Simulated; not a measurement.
# K4P2, PBEsol: a self-consistent calculation at fixed positions

Program: an electronic-structure code (development build), plane waves with its own PAW datasets. The cell is a known structure type with other elements put in, at an estimated volume. It was generated, and needn't be a real material.

## Input

Lengths are in Å, energies in eV and positions fractional. Keys for the starting density, mixing and convergence are left out.

```yaml
crystal:
  lattice:
    - [0.0, 5.039189, 0.0]
    - [5.039189, 0.0, 0.0]
    - [2.519595, 2.519595, -8.526348]
  atoms:
    - { symbol: K, position: [0.5, 0.0, 0.0] }
    - { symbol: K, position: [0.0, 0.5, 0.0] }
    - { symbol: K, position: [0.325, 0.325, 0.35] }
    - { symbol: K, position: [0.675, 0.675, 0.65] }
    - { symbol: P, position: [0.136, 0.136, 0.728] }
    - { symbol: P, position: [0.864, 0.864, 0.272] }
kpoints:
  mp_grid: { grid: [4, 4, 2], shift: [0.5, 0.5, 0.5] }
magnetization:
  spin_polarized: false
scf:
  occupations: { method: fermi_dirac }
  lower_state_search: "off"
hamiltonian:
  pseudopotentials: { kind: paw }
  xc: pbesol
basis:
  ecutwfc: 420
```

## Result

- Free energy: -7543.6781 eV per cell, -1257.2797 eV per atom (its zero depends on the PAW datasets)
- Energy extrapolated to zero smearing: -7543.5047 eV per cell
- Valence electrons: 46
- k-points at the start of the run: 10
- Spin: not polarised

Electrons near each atom are the smooth valence density's integral over a sphere (radii in Å: K 1.40, P 1.39). The spheres may overlap, only waves up to 11 Å⁻¹ are summed, and the values aren't ionic charges.

| Atom | Electrons |
|---|---|
| K 1 | 7.86 |
| K 2 | 7.86 |
| K 3 | 7.82 |
| K 4 | 7.82 |
| P 5 | 4.07 |
| P 6 | 4.07 |

Long-wave Fourier components of the smooth valence density, as its integral over the cell times exp(-iG·r), in electrons:

| h k l | d, Å | Re | Im |
|---|---|---|---|
| 0 0 1 | 8.526 | 5.32 | 0.00 |
| 0 1 0 | 4.833 | -1.33 | 0.00 |
| 0 1 1 | 4.833 | -1.33 | 0.00 |
| 1 0 0 | 4.833 | -1.33 | 0.00 |
| 1 0 1 | 4.833 | -1.33 | 0.00 |
| 0 0 2 | 4.263 | 2.58 | 0.00 |
| 0 1 2 | 3.771 | 7.50 | 0.00 |
| 0 1 -1 | 3.771 | 7.50 | 0.00 |
| 1 0 2 | 3.771 | 7.50 | 0.00 |
| 1 0 -1 | 3.771 | 7.50 | 0.00 |
| 1 -1 0 | 3.563 | 4.76 | 0.00 |
| 1 1 1 | 3.563 | 4.76 | 0.00 |
| 1 1 0 | 3.288 | -17.9 | 0.00 |
| 1 1 2 | 3.288 | -17.9 | 0.00 |

This state isn't known to be the ground state.
